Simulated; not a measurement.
# SiN, r2SCAN: a self-consistent calculation at fixed positions

Program: an electronic-structure code (development build), plane waves with its own PAW datasets. The cell is a known structure type with other elements put in, then strained and with its atoms displaced. It was generated, and needn't be a real material.

## Input

Lengths are in Å, energies in eV and positions fractional. Keys for the starting density, mixing and convergence are left out.

```yaml
crystal:
  lattice:
    - [0.013098, 2.192611, 2.134682]
    - [2.241526, 0.002402, 2.145379]
    - [2.266749, 2.228531, -0.022822]
  atoms:
    - { symbol: Si, position: [0.972714, 0.01, 0.988456] }
    - { symbol: "N", position: [0.528582, 0.486768, 0.499576] }
kpoints:
  mp_grid: { grid: [7, 7, 7], shift: [0.0, 0.0, 0.5] }
magnetization:
  spin_polarized: false
scf:
  occupations: { method: fermi_dirac }
  lower_state_search: "off"
hamiltonian:
  pseudopotentials: { kind: paw }
  xc: r2scan
basis:
  ecutwfc: 500
```

## Result

- Free energy: -1022.7314 eV per cell, -511.3657 eV per atom (its zero depends on the PAW datasets)
- Energy extrapolated to zero smearing: -1022.7198 eV per cell
- Valence electrons: 9
- k-points at the start of the run: 172
- Spin: not polarised

Electrons near each atom are the smooth valence density's integral over a sphere (radii in Å: Si 1.40, N 1.02). The spheres may overlap, only waves up to 11 Å⁻¹ are summed, and the values aren't ionic charges.

| Atom | Electrons |
|---|---|
| Si 1 | 3.42 |
| N 2 | 4.84 |

Long-wave Fourier components of the smooth valence density, as its integral over the cell times exp(-iG·r), in electrons:

| h k l | d, Å | Re | Im |
|---|---|---|---|
| 0 0 1 | 2.575 | -2.40 | 0.03 |
| 1 1 1 | 2.538 | -2.37 | 0.35 |
| 0 1 0 | 2.537 | -2.37 | -0.26 |
| 1 0 0 | 2.519 | -2.33 | 0.58 |
| 0 1 1 | 2.247 | 2.74 | 0.22 |
| 1 0 1 | 2.209 | 2.61 | -0.42 |
| 1 1 0 | 2.151 | 2.49 | -0.23 |
| 1 1 2 | 1.589 | 1.01 | -0.15 |
| 1 -1 0 | 1.562 | 0.91 | -0.32 |
| 1 0 -1 | 1.558 | 0.91 | -0.22 |
| 0 1 -1 | 1.553 | 0.90 | 0.11 |
| 1 2 1 | 1.550 | 0.91 | -0.03 |
| 2 1 1 | 1.530 | 0.82 | -0.34 |
| 0 1 2 | 1.358 | -0.84 | -0.05 |

This state isn't known to be the ground state.
